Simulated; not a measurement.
# Cl3PbFe, a composed functional: a self-consistent calculation at fixed positions

Program: an electronic-structure code (development build), plane waves with its own PAW datasets. The cell is a known structure type with other elements put in, at an estimated volume. It was generated, and needn't be a real material.

## Input

Lengths are in Å, energies in eV and positions fractional. Keys for the starting density, mixing and convergence are left out.

```yaml
crystal:
  lattice:
    - [5.15948805, 0.0, 0.0]
    - [0.0, 5.15948805, 0.0]
    - [0.0, 0.0, 5.15948805]
  atoms:
    - { symbol: Cl, position: [0.0, 0.5, 0.5] }
    - { symbol: Cl, position: [0.5, 0.0, 0.5] }
    - { symbol: Cl, position: [0.5, 0.5, 0.0] }
    - { symbol: Pb, position: [0.5, 0.5, 0.5] }
    - { symbol: Fe, position: [0.0, 0.0, 0.0], spin: 4.0 }
kpoints:
  mp_grid: { grid: [4, 4, 4], shift: [0, 0, 0] }
magnetization:
  spin_polarized: true
scf:
  occupations: { method: gaussian, width: 0.0517 }
hamiltonian:
  pseudopotentials: { kind: paw }
  xc:
    exchange: pbe
    correlation: pbe
    exx: { coeff: 0.378, omega: 0.143 }
basis:
  ecutwfc: 420
```

## Result

- Free energy: -19633.4187 eV per cell, -3926.6837 eV per atom (its zero depends on the PAW datasets)
- Energy extrapolated to zero smearing: -19633.4182 eV per cell
- Valence electrons: 51
- k-points at the start of the run: 10
- Spin: collinear
- Total spin moment of the cell: about 5.0 μB

Electrons near each atom are the smooth valence density's integral over a sphere (radii in Å: Cl 1.28, Pb 1.40, Fe 1.40). The spheres may overlap, only waves up to 11 Å⁻¹ are summed, and the values aren't ionic charges. The spin moments are the program's own, from other spheres that don't overlap.

| Atom | Electrons | Spin moment, μB |
|---|---|---|
| Cl 1 | 6.32 | 0.04 |
| Cl 2 | 6.32 | 0.04 |
| Cl 3 | 6.32 | 0.04 |
| Pb 4 | 12.12 | 0.00 |
| Fe 5 | 14.39 | 4.62 |

Long-wave Fourier components of the smooth valence density, as its integral over the cell times exp(-iG·r), in electrons:

| h k l | d, Å | Re | Im |
|---|---|---|---|
| 0 0 1 | 5.160 | -2.81 | 0.00 |
| 0 1 0 | 5.160 | -2.86 | 0.00 |
| 1 0 0 | 5.160 | -2.86 | 0.00 |
| 0 1 1 | 3.648 | 16.6 | 0.00 |
| 0 1 -1 | 3.648 | 16.6 | 0.00 |
| 1 0 1 | 3.648 | 16.6 | 0.00 |
| 1 0 -1 | 3.648 | 16.6 | 0.00 |
| 1 1 0 | 3.648 | 16.6 | 0.00 |
| 1 -1 0 | 3.648 | 16.6 | 0.00 |
| 1 1 1 | 2.979 | 14.2 | 0.00 |
| 1 1 -1 | 2.979 | 14.2 | 0.00 |
| 1 -1 1 | 2.979 | 14.2 | 0.00 |
| 1 -1 -1 | 2.979 | 14.2 | 0.00 |
| 0 0 2 | 2.580 | 25.1 | 0.00 |

This state isn't known to be the ground state.
